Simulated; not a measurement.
# O3Ta3N3Te, PBE: a self-consistent calculation at fixed positions

Program: an electronic-structure code (development build), plane waves with its own PAW datasets. The cell is a crystal's, with a point defect. It was generated, and needn't be a real material.

## Input

Lengths are in Å, energies in eV and positions fractional. Keys for the starting density, mixing and convergence are left out.

```yaml
crystal:
  lattice:
    - [7.922705, -0.162517, -0.01821]
    - [-4.102096, 6.826906, 0.106042]
    - [-0.010064, 0.061862, 4.599329]
  atoms:
    - { symbol: O, position: [0.017581, 0.015654, 0.517516] }
    - { symbol: Ta, position: [0.99319, 0.993855, 0.03131] }
    - { symbol: O, position: [0.327143, 0.667318, 0.505153] }
    - { symbol: O, position: [0.661623, 0.332762, 0.491114] }
    - { symbol: Ta, position: [0.333099, 0.67487, 0.993836] }
    - { symbol: Ta, position: [0.668562, 0.338938, 0.994472] }
    - { symbol: "N", position: [0.494922, 0.981506, 0.004819] }
    - { symbol: "N", position: [0.508258, 0.501993, 0.991087] }
    - { symbol: "N", position: [0.99198, 0.497626, 0.983215] }
    - { symbol: Te, position: [0.655625, 0.6569, 0.561755] }
kpoints:
  mp_grid: { grid: [3, 3, 4], shift: [0.5, 0.5, 0.5] }
magnetization:
  spin_polarized: true
scf:
  occupations: { method: fermi_dirac }
hamiltonian:
  pseudopotentials: { kind: paw }
  xc: pbe
total_charge: -1
basis:
  ecutwfc: 420
```

## Result

- Free energy: -39615.7103 eV per cell, -3961.5710 eV per atom (its zero depends on the PAW datasets)
- Energy extrapolated to zero smearing: -39615.6150 eV per cell
- Valence electrons: 89
- k-points at the start of the run: 18
- Spin: collinear
- Total spin moment of the cell: about 2.0 μB

Electrons near each atom are the smooth valence density's integral over a sphere (radii in Å: O 0.95, Ta 1.40, N 1.02, Te 1.40). The spheres may overlap, only waves up to 11 Å⁻¹ are summed, and the values aren't ionic charges. The spin moments are the program's own, from other spheres that don't overlap.

| Atom | Electrons | Spin moment, μB |
|---|---|---|
| O 1 | 5.48 | -0.16 |
| Ta 2 | 10.68 | 1.06 |
| O 3 | 5.49 | -0.07 |
| O 4 | 5.49 | -0.06 |
| Ta 5 | 10.80 | -0.01 |
| Ta 6 | 10.73 | -0.02 |
| N 7 | 4.58 | 0.02 |
| N 8 | 4.63 | 0.03 |
| N 9 | 4.56 | 0.02 |
| Te 10 | 13.87 | -0.11 |

Long-wave Fourier components of the smooth valence density, as its integral over the cell times exp(-iG·r), in electrons:

| h k l | d, Å | Re | Im |
|---|---|---|---|
| 1 -1 0 | 6.953 | 8.86 | -0.50 |
| 0 1 0 | 6.739 | -12.2 | 12.6 |
| 1 0 0 | 6.707 | -12.3 | 11.6 |
| 0 0 1 | 4.598 | 12.7 | 4.58 |
| 1 -2 0 | 3.979 | 29.9 | -6.58 |
| 2 -1 0 | 3.959 | 29.6 | 10.2 |
| 1 -1 -1 | 3.866 | -14.0 | -2.95 |
| 0 1 1 | 3.848 | -2.11 | -11.2 |
| 1 1 0 | 3.840 | 30.6 | -12.2 |
| 1 0 1 | 3.812 | -1.23 | -10.2 |
| 1 -1 1 | 3.805 | -14.7 | 2.75 |
| 1 0 -1 | 3.774 | 4.69 | -3.68 |
| 0 1 -1 | 3.750 | 5.48 | -2.43 |
| 2 -2 0 | 3.477 | 22.5 | -1.48 |

This state isn't known to be the ground state.
